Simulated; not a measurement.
# V2, a composed functional: a self-consistent calculation at fixed positions

Program: an electronic-structure code (development build), plane waves with its own PAW datasets. The cell is a crystal's, with a point defect. It was generated, and needn't be a real material.

## Input

Lengths are in Å, energies in eV and positions fractional. Keys for the starting density, mixing and convergence are left out.

```yaml
crystal:
  lattice:
    - [-4.4e-05, 2.669619, 2.668173]
    - [2.696628, -0.01065, 2.678779]
    - [2.699145, 2.682742, -0.013167]
  atoms:
    - { symbol: V, position: [0.252518, 0.303135, 0.234655] }
    - { symbol: V, position: [0.874306, 0.771093, 0.688458] }
kpoints:
  mp_grid: { grid: [4, 4, 4], shift: [0, 0, 0] }
magnetization:
  spin_polarized: false
scf:
  occupations: { method: cold, width: 0.0642 }
hamiltonian:
  pseudopotentials: { kind: paw }
  xc:
    exchange: hjs_pbesol
    correlation: pbesol
    exx: { coeff: 0.283, omega: 0.165 }
basis:
  ecutwfc: 420
```

## Result

The hybrid ran on the mesh above. Its free energy and density were then corrected to a 6×6×6 mesh, by adding the change that a PBEsol run showed between the two meshes.

- Free energy: -5781.8707 eV per cell, -2890.9353 eV per atom (its zero depends on the PAW datasets)
- Valence electrons: 26
- k-points at the start of the run: 36
- Spin: not polarised

Electrons near each atom are the smooth valence density's integral over a sphere (radii in Å: V 1.40). The spheres may overlap, only waves up to 11 Å⁻¹ are summed, and the values aren't ionic charges.

| Atom | Electrons |
|---|---|
| V 1 | 12.02 |
| V 2 | 12.02 |

Long-wave Fourier components of the smooth valence density, as its integral over the cell times exp(-iG·r), in electrons:

| h k l | d, Å | Re | Im |
|---|---|---|---|
| 0 0 1 | 3.113 | -2.43 | -0.60 |
| 0 1 0 | 3.109 | -1.69 | 0.40 |
| 1 0 0 | 3.093 | 5.96 | -2.51 |
| 1 1 1 | 3.093 | -2.18 | 0.89 |
| 0 1 1 | 2.698 | -14.7 | -0.12 |
| 1 0 1 | 2.681 | -14.4 | 2.28 |
| 1 1 0 | 2.680 | -11.6 | 8.51 |
| 0 1 -1 | 1.904 | 9.44 | -4.85 |
| 1 1 2 | 1.903 | 10.5 | -1.57 |
| 1 0 -1 | 1.902 | 7.45 | -5.55 |
| 1 -1 0 | 1.901 | 9.39 | -1.56 |
| 1 2 1 | 1.900 | 8.61 | -6.19 |
| 2 1 1 | 1.887 | 6.54 | -6.57 |
| 0 1 2 | 1.627 | 3.14 | 0.80 |

This state isn't known to be the ground state.
